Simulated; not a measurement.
# Cs2Ag6Te4, PBE: a self-consistent calculation at fixed positions

Program: an electronic-structure code (development build), plane waves with its own PAW datasets. The cell is disordered. It was generated, and needn't be a real material.

## Input

Lengths are in Å, energies in eV and positions fractional. Keys for the starting density, mixing and convergence are left out.

```yaml
crystal:
  lattice:
    - [6.15746, 0.240699, 0.164253]
    - [0.372041, 8.193632, 0.581971]
    - [-0.707734, -1.596696, 6.974142]
  atoms:
    - { symbol: Cs, position: [0.070713, 0.740519, 0.926197] }
    - { symbol: Cs, position: [0.682276, 0.295541, 0.70512] }
    - { symbol: Ag, position: [0.153664, 0.391996, 0.519795] }
    - { symbol: Ag, position: [0.934809, 0.993702, 0.347088] }
    - { symbol: Te, position: [0.428883, 0.998514, 0.385804] }
    - { symbol: Te, position: [0.736222, 0.651646, 0.517801] }
    - { symbol: Ag, position: [0.519134, 0.059995, 0.024587] }
    - { symbol: Ag, position: [0.191851, 0.074244, 0.714804] }
    - { symbol: Te, position: [0.280439, 0.701035, 0.451304] }
    - { symbol: Te, position: [0.598753, 0.616432, 0.071868] }
    - { symbol: Ag, position: [0.15269, 0.343, 0.051248] }
    - { symbol: Ag, position: [0.753737, 0.329466, 0.234462] }
kpoints:
  mp_grid: { grid: [3, 3, 3], shift: [0.0, 0.5, 0.5] }
magnetization:
  spin_polarized: false
scf:
  occupations: { method: fermi_dirac }
  lower_state_search: "off"
hamiltonian:
  pseudopotentials: { kind: paw }
  xc: pbe
basis:
  ecutwfc: 420
```

## Result

- Free energy: -84802.0420 eV per cell, -7066.8368 eV per atom (its zero depends on the PAW datasets)
- Energy extrapolated to zero smearing: -84801.9506 eV per cell
- Valence electrons: 196
- k-points at the start of the run: 14
- Spin: not polarised

Electrons near each atom are the smooth valence density's integral over a sphere (radii in Å: Cs 1.40, Ag 1.40, Te 1.40). The spheres may overlap, only waves up to 11 Å⁻¹ are summed, and the values aren't ionic charges.

| Atom | Electrons |
|---|---|
| Cs 1 | 6.73 |
| Cs 2 | 6.74 |
| Ag 3 | 17.91 |
| Ag 4 | 17.88 |
| Te 5 | 14.08 |
| Te 6 | 14.04 |
| Ag 7 | 17.92 |
| Ag 8 | 17.97 |
| Te 9 | 14.08 |
| Te 10 | 14.06 |
| Ag 11 | 17.85 |
| Ag 12 | 17.94 |

Long-wave Fourier components of the smooth valence density, as its integral over the cell times exp(-iG·r), in electrons:

| h k l | d, Å | Re | Im |
|---|---|---|---|
| 0 1 0 | 8.098 | 6.25 | -19.5 |
| 0 0 1 | 7.083 | -16.8 | -29.0 |
| 1 0 0 | 6.127 | 0.45 | -12.5 |
| 0 1 -1 | 5.782 | -0.40 | -18.6 |
| 1 1 0 | 5.071 | -16.9 | -24.4 |
| 0 1 1 | 4.972 | -2.79 | -14.6 |
| 1 0 -1 | 4.800 | -41.9 | 3.71 |
| 1 -1 0 | 4.720 | -1.85 | 1.57 |
| 1 0 1 | 4.484 | 6.17 | 16.2 |
| 1 1 -1 | 4.455 | -14.3 | 19.3 |
| 0 2 0 | 4.049 | 14.8 | -7.23 |
| 1 -1 1 | 3.993 | 9.09 | 10.5 |
| 1 -1 -1 | 3.866 | -18.3 | -18.9 |
| 1 1 1 | 3.856 | -7.40 | -9.34 |

This state isn't known to be the ground state.
